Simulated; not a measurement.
# Au2Ti4S8, revPBE: a self-consistent calculation at fixed positions

Program: an electronic-structure code (development build), plane waves with its own PAW datasets. The cell is a known structure type with other elements put in, at an estimated volume. It was generated, and needn't be a real material.

## Input

Lengths are in Å, energies in eV and positions fractional. Keys for the starting density, mixing and convergence are left out.

```yaml
crystal:
  lattice:
    - [0.0, 5.029455, 5.029455]
    - [5.029455, 0.0, 5.029455]
    - [5.029455, 5.029455, 0.0]
  atoms:
    - { symbol: Au, position: [0.125, 0.125, 0.125] }
    - { symbol: Au, position: [0.875, 0.875, 0.875] }
    - { symbol: Ti, position: [0.5, 0.5, 0.5] }
    - { symbol: Ti, position: [0.0, 0.5, 0.5] }
    - { symbol: Ti, position: [0.5, 0.5, 0.0] }
    - { symbol: Ti, position: [0.5, 0.0, 0.5] }
    - { symbol: S, position: [0.25525, 0.25525, 0.25525] }
    - { symbol: S, position: [0.26575, 0.74475, 0.74475] }
    - { symbol: S, position: [0.25525, 0.25525, 0.73425] }
    - { symbol: S, position: [0.74475, 0.26575, 0.74475] }
    - { symbol: S, position: [0.73425, 0.25525, 0.25525] }
    - { symbol: S, position: [0.74475, 0.74475, 0.74475] }
    - { symbol: S, position: [0.25525, 0.73425, 0.25525] }
    - { symbol: S, position: [0.74475, 0.74475, 0.26575] }
kpoints:
  mp_grid: { grid: [3, 3, 3], shift: [0.0, 0.0, 0.0] }
magnetization:
  spin_polarized: false
scf:
  occupations: { method: fermi_dirac }
  lower_state_search: "off"
hamiltonian:
  pseudopotentials: { kind: paw }
  xc: revpbe
basis:
  ecutwfc: 420
```

## Result

- Free energy: -43579.3472 eV per cell, -3112.8105 eV per atom (its zero depends on the PAW datasets)
- Energy extrapolated to zero smearing: -43579.2176 eV per cell
- Valence electrons: 134
- k-points at the start of the run: 4
- Spin: not polarised

Electrons near each atom are the smooth valence density's integral over a sphere (radii in Å: Au 1.40, Ti 1.40, S 1.32). The spheres may overlap, only waves up to 11 Å⁻¹ are summed, and the values aren't ionic charges.

| Atom | Electrons |
|---|---|
| Au 1 | 18.31 |
| Au 2 | 18.31 |
| Ti 3 | 10.98 |
| Ti 4 | 10.98 |
| Ti 5 | 10.98 |
| Ti 6 | 10.98 |
| S 7 | 5.60 |
| S 8 | 5.60 |
| S 9 | 5.60 |
| S 10 | 5.60 |
| S 11 | 5.60 |
| S 12 | 5.60 |
| S 13 | 5.60 |
| S 14 | 5.60 |

Long-wave Fourier components of the smooth valence density, as its integral over the cell times exp(-iG·r), in electrons:

| h k l | d, Å | Re | Im |
|---|---|---|---|
| 0 0 1 | 5.808 | 1.01 | 0.00 |
| 0 1 0 | 5.808 | 1.01 | 0.00 |
| 1 0 0 | 5.808 | 1.01 | 0.00 |
| 1 1 1 | 5.808 | -1.01 | 0.00 |
| 0 1 -1 | 3.556 | 26.6 | 0.00 |
| 1 0 -1 | 3.556 | 26.6 | 0.00 |
| 1 1 2 | 3.556 | -26.6 | 0.00 |
| 1 2 1 | 3.556 | -26.6 | 0.00 |
| 1 -1 0 | 3.556 | 26.6 | 0.00 |
| 2 1 1 | 3.556 | -26.6 | 0.00 |
| 0 1 2 | 3.033 | -30.8 | 0.00 |
| 0 2 1 | 3.033 | -30.8 | 0.00 |
| 1 0 2 | 3.033 | -30.8 | 0.00 |
| 1 1 -1 | 3.033 | 30.8 | 0.00 |

This state isn't known to be the ground state.
